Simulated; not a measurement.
# Ge4Ca4Mg2O6, r2SCAN: a self-consistent calculation at fixed positions

Program: an electronic-structure code (development build), plane waves with its own PAW datasets. The cell is a stack of two films. It was generated, and needn't be a real material.

## Input

Lengths are in Å, energies in eV and positions fractional. Keys for the starting density, mixing and convergence are left out.

```yaml
crystal:
  lattice:
    - [5.41811, -0.041837, -0.023289]
    - [2.526236, -4.560663, 0.008269]
    - [-0.053396, -0.051788, 12.352313]
  atoms:
    - { symbol: Ge, position: [0.503942, 0.106129, 0.373336] }
    - { symbol: Ge, position: [0.854233, 0.419586, 0.078558] }
    - { symbol: Ca, position: [0.167585, 0.755011, 0.225132] }
    - { symbol: Ca, position: [0.184304, 0.757832, 0.526077] }
    - { symbol: Ca, position: [0.498127, 0.105414, 0.089347] }
    - { symbol: Ca, position: [0.82437, 0.439193, 0.391806] }
    - { symbol: Mg, position: [0.000307, 0.284508, 0.910421] }
    - { symbol: Mg, position: [0.034554, 0.265528, 0.687773] }
    - { symbol: Ge, position: [0.440714, 0.570299, 0.848826] }
    - { symbol: Ge, position: [0.592025, 0.980427, 0.751133] }
    - { symbol: O, position: [0.846856, 0.726748, 0.664868] }
    - { symbol: O, position: [0.682866, 0.749073, 0.863486] }
    - { symbol: O, position: [0.768428, 0.221937, 0.7814] }
    - { symbol: O, position: [0.161407, 0.832098, 0.926158] }
    - { symbol: O, position: [0.308308, 0.831038, 0.726602] }
    - { symbol: O, position: [0.268992, 0.316711, 0.818164] }
kpoints:
  mp_grid: { grid: [4, 4, 2], shift: [0.5, 0.5, 0.0] }
magnetization:
  spin_polarized: false
scf:
  occupations: { method: fermi_dirac }
  lower_state_search: "off"
hamiltonian:
  pseudopotentials: { kind: paw }
  xc: r2scan
basis:
  ecutwfc: 500
```

## Result

- Free energy: -31766.1575 eV per cell, -1985.3848 eV per atom (its zero depends on the PAW datasets)
- Energy extrapolated to zero smearing: -31766.0910 eV per cell
- Valence electrons: 152
- k-points at the start of the run: 16
- Spin: not polarised

Electrons near each atom are the smooth valence density's integral over a sphere (radii in Å: Ge 1.40, Ca 1.40, Mg 1.40, O 0.95). The spheres may overlap, only waves up to 11 Å⁻¹ are summed, and the values aren't ionic charges.

| Atom | Electrons |
|---|---|
| Ge 1 | 12.77 |
| Ge 2 | 12.97 |
| Ca 3 | 8.31 |
| Ca 4 | 8.31 |
| Ca 5 | 8.36 |
| Ca 6 | 8.40 |
| Mg 7 | 9.70 |
| Mg 8 | 9.43 |
| Ge 9 | 14.02 |
| Ge 10 | 14.46 |
| O 11 | 5.74 |
| O 12 | 5.84 |
| O 13 | 5.77 |
| O 14 | 5.71 |
| O 15 | 5.74 |
| O 16 | 5.78 |

Long-wave Fourier components of the smooth valence density, as its integral over the cell times exp(-iG·r), in electrons:

| h k l | d, Å | Re | Im |
|---|---|---|---|
| 0 0 1 | 12.352 | 16.7 | 32.9 |
| 0 0 2 | 6.176 | -21.3 | 21.3 |
| 1 0 0 | 4.719 | -4.02 | 3.13 |
| 1 1 0 | 4.586 | -7.36 | -13.4 |
| 0 1 0 | 4.541 | 0.25 | -5.48 |
| 1 0 -1 | 4.426 | -0.40 | 5.20 |
| 1 0 1 | 4.391 | 2.57 | 1.14 |
| 1 1 -1 | 4.303 | -4.81 | -13.3 |
| 1 1 1 | 4.295 | 11.9 | -12.7 |
| 0 1 1 | 4.274 | -16.6 | -4.32 |
| 0 1 -1 | 4.250 | -5.67 | -9.50 |
| 0 0 3 | 4.117 | -5.76 | -28.1 |
| 1 0 -2 | 3.771 | 10.2 | 19.6 |
| 1 0 2 | 3.729 | 16.3 | -19.3 |

This state isn't known to be the ground state.
